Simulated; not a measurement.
# K4Sb4Na2In2, r2SCAN: a self-consistent calculation at fixed positions

Program: an electronic-structure code (development build), plane waves with its own PAW datasets. The cell is a known structure type with other elements put in, at an estimated volume. It was generated, and needn't be a real material.

## Input

Lengths are in Å, energies in eV and positions fractional. Keys for the starting density, mixing and convergence are left out.

```yaml
crystal:
  lattice:
    - [0.0, 0.0, 6.906242]
    - [6.928753, 0.0, 0.0]
    - [3.464376, 7.761537, -3.453121]
  atoms:
    - { symbol: K, position: [0.82266, 0.41528, 0.64532] }
    - { symbol: K, position: [0.17734, 0.58472, 0.35468] }
    - { symbol: K, position: [0.67734, 0.0606, 0.35468] }
    - { symbol: K, position: [0.32266, 0.9394, 0.64532] }
    - { symbol: Sb, position: [0.59868, 0.6155, 0.19736] }
    - { symbol: Sb, position: [0.40132, 0.3845, 0.80264] }
    - { symbol: Sb, position: [0.90132, 0.81286, 0.80264] }
    - { symbol: Sb, position: [0.09868, 0.18714, 0.19736] }
    - { symbol: Na, position: [0.25, 0.0, 0.0] }
    - { symbol: Na, position: [0.75, 0.0, 0.0] }
    - { symbol: In, position: [0.75, 0.5, 0.0] }
    - { symbol: In, position: [0.25, 0.5, 0.0] }
kpoints:
  mp_grid: { grid: [3, 3, 3], shift: [0.0, 0.0, 0.0] }
magnetization:
  spin_polarized: false
scf:
  occupations: { method: cold, width: 0.0462 }
  lower_state_search: "off"
hamiltonian:
  pseudopotentials: { kind: paw }
  xc: r2scan
basis:
  ecutwfc: 500
```

## Result

- Free energy: -46373.8010 eV per cell, -3864.4834 eV per atom (its zero depends on the PAW datasets)
- Energy extrapolated to zero smearing: -46373.8010 eV per cell
- Valence electrons: 140
- k-points at the start of the run: 8
- Spin: not polarised

Electrons near each atom are the smooth valence density's integral over a sphere (radii in Å: K 1.40, Sb 1.40, Na 1.40, In 1.40). The spheres may overlap, only waves up to 11 Å⁻¹ are summed, and the values aren't ionic charges.

| Atom | Electrons |
|---|---|
| K 1 | 7.84 |
| K 2 | 7.84 |
| K 3 | 7.84 |
| K 4 | 7.84 |
| Sb 5 | 13.29 |
| Sb 6 | 13.29 |
| Sb 7 | 13.29 |
| Sb 8 | 13.29 |
| Na 9 | 8.36 |
| Na 10 | 8.36 |
| In 11 | 11.60 |
| In 12 | 11.60 |

Long-wave Fourier components of the smooth valence density, as the integral over the cell of the density times exp(-iG·r), in electrons:

| h k l | d, Å | Re | Im |
|---|---|---|---|
| 0 0 1 | 7.761 | 38.9 | 0.00 |
| 0 1 0 | 6.327 | -14.7 | 0.00 |
| 0 1 1 | 6.327 | -14.7 | 0.00 |
| 0 1 -1 | 4.146 | -2.79 | 0.00 |
| 0 1 2 | 4.146 | -2.79 | 0.00 |
| 1 1 1 | 4.138 | -21.5 | 0.00 |
| 1 1 -1 | 4.138 | 21.5 | 0.00 |
| 1 -1 0 | 4.138 | 21.5 | 0.00 |
| 1 -1 -2 | 4.138 | -21.5 | 0.00 |
| 0 0 2 | 3.881 | -7.55 | 0.00 |
| 0 2 1 | 3.464 | -27.3 | 0.00 |
| 2 0 -1 | 3.453 | 31.8 | 0.00 |
| 0 2 0 | 3.163 | 31.2 | 0.00 |
| 0 2 2 | 3.163 | 31.2 | 0.00 |

This state isn't known to be the ground state.
